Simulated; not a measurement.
# O4CaGeLi2, PBE: a self-consistent calculation at fixed positions

Program: an electronic-structure code (development build), plane waves with its own PAW datasets. The cell matches entry 1529969 of the Crystallography Open Database, at 1.019 times its volume per atom.

## Input

Lengths are in Å, energies in eV and positions fractional. Keys for the starting density, mixing and convergence are left out.

```yaml
crystal:
  lattice:
    - [-2.586444, 2.586444, 3.317954]
    - [2.586444, -2.586444, 3.317954]
    - [2.586444, 2.586444, -3.317954]
  atoms:
    - { symbol: O, position: [0.348, 0.348, 0.398] }
    - { symbol: O, position: [0.652, 0.05, 0.0] }
    - { symbol: O, position: [0.95, 0.95, 0.602] }
    - { symbol: O, position: [0.05, 0.652, 0.0] }
    - { symbol: Ca, position: [0.5, 0.5, 0.0] }
    - { symbol: Ge, position: [0.0, 0.0, 0.0] }
    - { symbol: Li, position: [0.75, 0.25, 0.5] }
    - { symbol: Li, position: [0.25, 0.75, 0.5] }
kpoints:
  mp_grid: { grid: [5, 5, 5], shift: [0.0, 0.0, 0.0] }
magnetization:
  spin_polarized: false
scf:
  occupations: { method: fermi_dirac }
  lower_state_search: "off"
hamiltonian:
  pseudopotentials: { kind: paw }
  xc: pbe
basis:
  ecutwfc: 420
```

## Result

- Free energy: -8799.0278 eV per cell, -1099.8785 eV per atom (its zero depends on the PAW datasets)
- Energy extrapolated to zero smearing: -8799.0278 eV per cell
- Valence electrons: 54
- k-points at the start of the run: 18
- Spin: not polarised

Electrons near each atom are the smooth valence density's integral over a sphere (radii in Å: O 0.95, Ca 1.40, Ge 1.40, Li 1.40). The spheres may overlap, only waves up to 11 Å⁻¹ are summed, and the values aren't ionic charges.

| Atom | Electrons |
|---|---|
| O 1 | 5.76 |
| O 2 | 5.76 |
| O 3 | 5.76 |
| O 4 | 5.76 |
| Ca 5 | 8.50 |
| Ge 6 | 15.06 |
| Li 7 | 3.65 |
| Li 8 | 3.65 |

Long-wave Fourier components of the smooth valence density, as its integral over the cell times exp(-iG·r), in electrons:

| h k l | d, Å | Re | Im |
|---|---|---|---|
| 0 1 0 | 4.080 | 7.91 | 0.00 |
| 0 1 -1 | 4.080 | 7.91 | 0.00 |
| 1 0 0 | 4.080 | 7.91 | 0.00 |
| 1 0 -1 | 4.080 | 7.91 | 0.00 |
| 1 -1 0 | 3.658 | 14.8 | 0.00 |
| 0 0 1 | 3.658 | 14.8 | 0.00 |
| 1 1 -1 | 3.318 | 6.31 | 0.00 |
| 1 -1 -1 | 2.586 | 4.05 | 0.00 |
| 1 -1 1 | 2.586 | 4.05 | 0.00 |
| 0 2 -1 | 2.458 | 16.1 | -13.4 |
| 1 1 0 | 2.458 | 16.1 | 13.4 |
| 1 1 -2 | 2.458 | 16.1 | 13.4 |
| 2 0 -1 | 2.458 | 16.1 | -13.4 |
| 0 1 1 | 2.184 | 1.70 | 6.28 |

This state isn't known to be the ground state.
